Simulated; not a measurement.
# PdPtF6, PBE with spin-orbit coupling: a self-consistent calculation at fixed positions

Program: an electronic-structure code (development build), plane waves with its own PAW datasets. The cell matches entry 1538920 of the Crystallography Open Database, at 0.990 times its volume per atom.

## Input

Lengths are in Å, energies in eV and positions fractional. Keys for the starting density, mixing and convergence are left out.

```yaml
crystal:
  lattice:
    - [2.51086086, 1.44965085, 4.75658119]
    - [-2.51086086, 1.44965085, 4.75658119]
    - [0.0, -2.89929173, 4.75658119]
  atoms:
    - { symbol: Pd, position: [0.0, 0.0, 0.0], spin: 1, spin_axis: [0.57393, -0.65363, -0.49333] }
    - { symbol: Pt, position: [0.5, 0.5, 0.5] }
    - { symbol: F, position: [0.2743, 0.8908, 0.571] }
    - { symbol: F, position: [0.571, 0.2743, 0.8908] }
    - { symbol: F, position: [0.8908, 0.571, 0.2743] }
    - { symbol: F, position: [0.7257, 0.1092, 0.429] }
    - { symbol: F, position: [0.429, 0.7257, 0.1092] }
    - { symbol: F, position: [0.1092, 0.429, 0.7257] }
kpoints:
  mp_grid: { grid: [4, 4, 4], shift: [0.5, 0.5, 0.5] }
magnetization:
  noncollinear: true
  spin_orbit: true
scf:
  occupations: { method: fermi_dirac }
hamiltonian:
  pseudopotentials: { kind: paw_fr }
  xc: pbe
basis:
  ecutwfc: 420
```

## Result

- Free energy: -24376.2987 eV per cell, -3047.0373 eV per atom (its zero depends on the PAW datasets)
- Energy extrapolated to zero smearing: -24376.2932 eV per cell
- Valence electrons: 78
- k-points at the start of the run: 32
- Spin: spinor wavefunctions
- Total spin moment of the cell: about (1.1, -1.3, -1.0) μB

Electrons near each atom are the smooth valence density's integral over a sphere (radii in Å: Pd 1.40, Pt 1.40, F 0.96). The spheres may overlap, only waves up to 11 Å⁻¹ are summed, and the values aren't ionic charges. The spin moments are the program's own, under a smooth weight round each atom that overlaps its neighbours', so an atom can show some of a neighbour's spin and they needn't add up to the total.

| Atom | Electrons | Spin moment (x, y, z), μB |
|---|---|---|
| Pd 1 | 16.91 | 0.72, -0.82, -0.62 |
| Pt 2 | 17.81 | 0.04, -0.10, -0.06 |
| F 3 | 6.72 | 0.06, -0.08, -0.05 |
| F 4 | 6.72 | 0.06, -0.08, -0.06 |
| F 5 | 6.72 | 0.06, -0.08, -0.06 |
| F 6 | 6.72 | 0.06, -0.08, -0.05 |
| F 7 | 6.72 | 0.06, -0.08, -0.06 |
| F 8 | 6.72 | 0.06, -0.08, -0.06 |

Long-wave Fourier components of the smooth valence density, as its integral over the cell times exp(-iG·r), in electrons:

| h k l | d, Å | Re | Im |
|---|---|---|---|
| 1 1 1 | 4.757 | -2.76 | 0.00 |
| 0 0 1 | 4.160 | -2.77 | 0.00 |
| 1 0 0 | 4.160 | -2.77 | 0.00 |
| 0 1 0 | 4.160 | -2.77 | 0.00 |
| 1 1 0 | 3.713 | 26.7 | 0.00 |
| 1 0 1 | 3.713 | 26.7 | 0.00 |
| 0 1 1 | 3.713 | 26.7 | 0.00 |
| 1 2 1 | 2.758 | 20.0 | 0.00 |
| 2 1 1 | 2.758 | 20.0 | 0.00 |
| 1 1 2 | 2.758 | 20.0 | 0.00 |
| 0 1 -1 | 2.511 | 4.59 | 0.00 |
| 1 0 -1 | 2.511 | 4.59 | 0.00 |
| 1 -1 0 | 2.511 | 4.59 | 0.00 |
| 2 2 1 | 2.386 | 3.53 | 0.00 |

This state isn't known to be the ground state.
